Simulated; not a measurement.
# Ni2Hg2, PBE: a self-consistent calculation at fixed positions

Program: an electronic-structure code (development build), plane waves with its own PAW datasets. The cell is strained, with displaced atoms. It was generated, and needn't be a real material.

## Input

Lengths are in Å, energies in eV and positions fractional. Keys for the starting density, mixing and convergence are left out.

```yaml
crystal:
  lattice:
    - [2.96867, -0.023154, -3.139783]
    - [-0.0363, 2.969078, -0.012497]
    - [3.011237, -0.049446, 3.180249]
  atoms:
    - { symbol: Ni, position: [0.000435, 0.471606, 0.495868], spin: 2, spin_axis: [-0.19509, -0.08098, 0.97744] }
    - { symbol: Ni, position: [0.500908, 0.450247, 0.978826], spin: 2, spin_axis: [-0.95583, 0.27694, 0.09845] }
    - { symbol: Hg, position: [0.018048, 0.021208, 0.037118] }
    - { symbol: Hg, position: [0.49508, 0.075399, 0.475133] }
kpoints:
  mp_grid: { grid: [4, 6, 4], shift: [0.0, 0.0, 0.0] }
magnetization:
  noncollinear: true
  spin_orbit: false
scf:
  occupations: { method: fermi_dirac }
hamiltonian:
  pseudopotentials: { kind: paw }
  xc: pbe
basis:
  ecutwfc: 420
```

## Result

- Free energy: -39304.4210 eV per cell, -9826.1052 eV per atom (its zero depends on the PAW datasets)
- Energy extrapolated to zero smearing: -39304.3904 eV per cell
- Valence electrons: 76
- k-points at the start of the run: 52
- Spin: spinor wavefunctions, with every site's spin moment under 0.01 μB

Electrons near each atom are the smooth valence density's integral over a sphere (radii in Å: Ni 1.38, Hg 1.40). The spheres may overlap, only waves up to 11 Å⁻¹ are summed, and the values aren't ionic charges.

| Atom | Electrons |
|---|---|
| Ni 1 | 17.89 |
| Ni 2 | 17.86 |
| Hg 3 | 18.95 |
| Hg 4 | 18.95 |

Long-wave Fourier components of the smooth valence density, as its integral over the cell times exp(-iG·r), in electrons:

| h k l | d, Å | Re | Im |
|---|---|---|---|
| 0 0 1 | 4.372 | -0.37 | -4.42 |
| 1 0 0 | 4.314 | -0.09 | -2.21 |
| 1 0 -1 | 3.160 | -2.02 | 2.27 |
| 1 0 1 | 2.989 | -3.23 | -3.98 |
| 0 1 0 | 2.968 | -3.02 | -13.9 |
| 0 1 -1 | 2.483 | 2.00 | 6.80 |
| 1 -1 0 | 2.459 | 0.87 | -6.38 |
| 1 1 0 | 2.432 | 0.29 | 3.42 |
| 0 1 1 | 2.430 | 0.77 | -3.21 |
| 0 0 2 | 2.186 | 38.4 | 2.30 |
| 1 1 -1 | 2.172 | 38.1 | -1.42 |
| 2 0 0 | 2.157 | 39.4 | -1.60 |
| 1 -1 -1 | 2.155 | 37.4 | -2.05 |
| 1 -1 1 | 2.132 | 36.8 | -0.34 |

This state isn't known to be the ground state.
